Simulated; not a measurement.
# Si4Er4Al2, PBE: a self-consistent calculation at fixed positions

Program: an electronic-structure code (development build), plane waves with its own PAW datasets. The cell matches entry 1526750 of the Crystallography Open Database, at 1.041 times its volume per atom.

## Input

Lengths are in Å, energies in eV and positions fractional. Keys for the starting density, mixing and convergence are left out.

```yaml
crystal:
  lattice:
    - [-8.64524274, 5.79694492, 4.06566639]
    - [4.32262137, -2.89847246, 2.03283319]
    - [4.32262137, 2.89847246, -2.03283319]
  atoms:
    - { symbol: Si, position: [0.395, 0.5, 0.29] }
    - { symbol: Si, position: [0.895, 0.5, 0.29] }
    - { symbol: Si, position: [0.105, 0.5, 0.71] }
    - { symbol: Si, position: [0.605, 0.5, 0.71] }
    - { symbol: Er, position: [0.25, 0.21218, 0.71218] }
    - { symbol: Er, position: [0.75, 0.21218, 0.71218] }
    - { symbol: Er, position: [0.25, 0.78782, 0.28782] }
    - { symbol: Er, position: [0.75, 0.78782, 0.28782] }
    - { symbol: Al, position: [0.0, 0.0, 0.0] }
    - { symbol: Al, position: [0.5, 0.0, 0.0] }
kpoints:
  mp_grid: { grid: [3, 5, 4], shift: [0.5, 0.5, 0.0] }
magnetization:
  spin_polarized: true
scf:
  occupations: { method: fermi_dirac }
hamiltonian:
  pseudopotentials: { kind: paw }
  xc: pbe
basis:
  ecutwfc: 420
```

## Result

- Free energy: -51973.4404 eV per cell, -5197.3440 eV per atom (its zero depends on the PAW datasets)
- Energy extrapolated to zero smearing: -51973.1659 eV per cell
- Valence electrons: 110
- k-points at the start of the run: 31
- Spin: collinear
- Total spin moment of the cell: about 10.6 μB

Electrons near each atom are the smooth valence density's integral over a sphere (radii in Å: Si 1.40, Er 1.40, Al 1.40). The spheres may overlap, only waves up to 11 Å⁻¹ are summed, and the values aren't ionic charges. The spin moments are the program's own, from other spheres that don't overlap.

| Atom | Electrons | Spin moment, μB |
|---|---|---|
| Si 1 | 3.45 | 0.00 |
| Si 2 | 3.45 | 0.00 |
| Si 3 | 3.45 | 0.00 |
| Si 4 | 3.45 | 0.00 |
| Er 5 | 19.96 | 2.63 |
| Er 6 | 19.96 | 2.63 |
| Er 7 | 19.96 | 2.63 |
| Er 8 | 19.96 | 2.63 |
| Al 9 | 2.11 | -0.01 |
| Al 10 | 2.11 | -0.01 |

Long-wave Fourier components of the smooth valence density, as its integral over the cell times exp(-iG·r), in electrons:

| h k l | d, Å | Re | Im |
|---|---|---|---|
| 0 0 1 | 4.815 | -16.4 | 0.00 |
| 2 -1 0 | 4.815 | -16.4 | 0.00 |
| 2 -1 -1 | 4.323 | -50.7 | 0.00 |
| 0 1 0 | 3.679 | 10.3 | 0.00 |
| 2 0 -1 | 3.679 | 10.3 | 0.00 |
| 2 0 0 | 3.329 | -58.6 | 0.00 |
| 0 1 -1 | 3.329 | -58.6 | 0.00 |
| 2 -1 1 | 2.898 | 53.7 | 0.00 |
| 0 1 1 | 2.637 | 48.0 | 0.00 |
| 4 -1 -1 | 2.637 | 48.0 | 0.00 |
| 2 0 -2 | 2.637 | 48.0 | 0.00 |
| 2 -2 0 | 2.637 | 48.0 | 0.00 |
| 2 -1 -2 | 2.580 | 33.6 | 0.00 |
| 4 -2 -1 | 2.580 | 33.6 | 0.00 |

This state isn't known to be the ground state. An open f shell has many self-consistent states, and a run often ends in a higher one.
